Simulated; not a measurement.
# W2Fe2O8, PBE +U: a self-consistent calculation at fixed positions

Program: an electronic-structure code (development build), plane waves with its own PAW datasets. The cell matches entry 9000223 of the Crystallography Open Database, at 0.992 times its volume per atom.

## Input

Lengths are in Å, energies in eV and positions fractional. Keys for the starting density, mixing and convergence are left out.

```yaml
crystal:
  lattice:
    - [4.74014297, 0.0, 0.0]
    - [0.0, 5.7045272, 0.0]
    - [-0.00692123, 0.0, 4.95456138]
  atoms:
    - { symbol: W, position: [0.0, 0.1808, 0.25], spin: 1.0 }
    - { symbol: W, position: [0.0, 0.8192, 0.75], spin: -1.0 }
    - { symbol: Fe, position: [0.5, 0.3215, 0.75], spin: 4.0 }
    - { symbol: Fe, position: [0.5, 0.6785, 0.25], spin: -4.0 }
    - { symbol: O, position: [0.2167, 0.1017, 0.5833] }
    - { symbol: O, position: [0.7833, 0.1017, 0.9167] }
    - { symbol: O, position: [0.7833, 0.8983, 0.4167] }
    - { symbol: O, position: [0.2167, 0.8983, 0.0833] }
    - { symbol: O, position: [0.2583, 0.39, 0.09] }
    - { symbol: O, position: [0.7417, 0.39, 0.41] }
    - { symbol: O, position: [0.7417, 0.61, 0.91] }
    - { symbol: O, position: [0.2583, 0.61, 0.59] }
kpoints:
  mp_grid: { grid: [4, 3, 4], shift: [0.0, 0.0, 0.5] }
magnetization:
  spin_polarized: true
scf:
  occupations: { method: fermi_dirac }
hamiltonian:
  pseudopotentials: { kind: paw }
  xc: pbe
  hubbard:
    projectors: all-electron-ortho-atomic
    sites: [{ species: Fe, l: d, u_eff: 3.79 }]
basis:
  ecutwfc: 420
```

## Result

- Free energy: -34268.9445 eV per cell, -2855.7454 eV per atom (its zero depends on the PAW datasets)
- Energy extrapolated to zero smearing: -34268.9441 eV per cell
- Valence electrons: 108
- k-points at the start of the run: 24 (the crystal's symmetry wasn't imposed)
- Spin: collinear
- Total spin moment of the cell: about 0.0 μB

Electrons near each atom are the smooth valence density's integral over a sphere (radii in Å: W 1.40, Fe 1.40, O 0.95). The spheres may overlap, only waves up to 11 Å⁻¹ are summed, and the values aren't ionic charges. The spin moments are the program's own, from other spheres that don't overlap.

| Atom | Electrons | Spin moment, μB |
|---|---|---|
| W 1 | 13.02 | 0.01 |
| W 2 | 13.02 | -0.01 |
| Fe 3 | 15.56 | 3.33 |
| Fe 4 | 15.56 | -3.33 |
| O 5 | 5.76 | 0.01 |
| O 6 | 5.77 | 0.01 |
| O 7 | 5.77 | -0.01 |
| O 8 | 5.76 | -0.01 |
| O 9 | 5.73 | 0.00 |
| O 10 | 5.72 | 0.01 |
| O 11 | 5.72 | -0.01 |
| O 12 | 5.73 | 0.00 |

Long-wave Fourier components of the smooth valence density, as the integral over the cell of the density times exp(-iG·r), in electrons:

| h k l | d, Å | Re | Im |
|---|---|---|---|
| 0 1 0 | 5.705 | -2.22 | 0.00 |
| 1 0 0 | 4.740 | -3.37 | -0.01 |
| 0 1 1 | 3.741 | 5.84 | 0.00 |
| 0 1 -1 | 3.741 | -5.84 | 0.00 |
| 1 1 0 | 3.646 | 22.0 | -0.05 |
| 1 -1 0 | 3.646 | 22.0 | -0.05 |
| 1 1 -1 | 2.938 | 30.7 | 0.03 |
| 1 -1 -1 | 2.938 | -30.7 | -0.03 |
| 1 1 1 | 2.935 | -31.7 | -0.03 |
| 1 -1 1 | 2.935 | 31.7 | 0.03 |
| 0 2 0 | 2.852 | -14.2 | 0.00 |
| 0 0 2 | 2.477 | -16.9 | 0.01 |
| 0 2 1 | 2.472 | -8.76 | -0.01 |
| 0 2 -1 | 2.472 | 8.76 | -0.01 |

This state isn't known to be the ground state.
